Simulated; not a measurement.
# Nd2Co2Si2, r2SCAN: a self-consistent calculation at fixed positions

Program: an electronic-structure code (development build), plane waves with its own PAW datasets. The cell is a known structure type with other elements put in, at an estimated volume. It was generated, and needn't be a real material.

## Input

Lengths are in Å, energies in eV and positions fractional. Keys for the starting density, mixing and convergence are left out.

```yaml
crystal:
  lattice:
    - [4.169089, 0.0, 0.0]
    - [-2.084544, 3.61054, 0.0]
    - [0.0, 0.0, 7.745988]
  atoms:
    - { symbol: Nd, position: [0.0, 0.0, 0.0] }
    - { symbol: Nd, position: [0.0, 0.0, 0.5] }
    - { symbol: Co, position: [0.3333, 0.6667, 0.25] }
    - { symbol: Co, position: [0.6666, 0.3333, 0.75] }
    - { symbol: Si, position: [0.3333, 0.6667, 0.75] }
    - { symbol: Si, position: [0.6666, 0.3333, 0.25] }
kpoints:
  mp_grid: { grid: [5, 5, 3], shift: [0.0, 0.0, 0.0] }
magnetization:
  spin_polarized: false
scf:
  occupations: { method: fermi_dirac, width: 0.0113 }
  lower_state_search: standard
hamiltonian:
  pseudopotentials: { kind: paw }
  xc: r2scan
basis:
  ecutwfc: 500
```

## Result

- Free energy: -26228.8247 eV per cell, -4371.4708 eV per atom (its zero depends on the PAW datasets)
- Energy extrapolated to zero smearing: -26228.8182 eV per cell
- Valence electrons: 70
- k-points at the start of the run: 18
- Spin: not polarised

Electrons near each atom are the smooth valence density's integral over a sphere (radii in Å: Nd 1.40, Co 1.39, Si 1.40). The spheres may overlap, only waves up to 11 Å⁻¹ are summed, and the values aren't ionic charges.

| Atom | Electrons |
|---|---|
| Nd 1 | 11.52 |
| Nd 2 | 11.52 |
| Co 3 | 16.76 |
| Co 4 | 16.76 |
| Si 5 | 3.47 |
| Si 6 | 3.47 |

Long-wave Fourier components of the smooth valence density, as the integral over the cell of the density times exp(-iG·r), in electrons:

| h k l | d, Å | Re | Im |
|---|---|---|---|
| 0 0 2 | 3.873 | -15.1 | 0.00 |
| 0 1 0 | 3.611 | 0.60 | 0.00 |
| 1 -1 0 | 3.611 | 0.59 | 0.00 |
| 1 0 0 | 3.611 | 0.59 | 0.00 |
| 0 1 1 | 3.272 | 20.5 | 0.00 |
| 0 1 -1 | 3.272 | -20.5 | 0.00 |
| 1 -1 1 | 3.272 | 20.5 | 0.01 |
| 1 -1 -1 | 3.272 | -20.5 | -0.01 |
| 1 0 1 | 3.272 | -20.5 | -0.01 |
| 1 0 -1 | 3.272 | 20.5 | 0.01 |
| 0 1 2 | 2.641 | 23.3 | 0.00 |
| 0 1 -2 | 2.641 | 23.3 | 0.00 |
| 1 -1 2 | 2.641 | 23.3 | 0.00 |
| 1 -1 -2 | 2.641 | 23.3 | 0.00 |

This state isn't known to be the ground state. Spin polarisation was switched off, and a magnetic state may lie much lower.
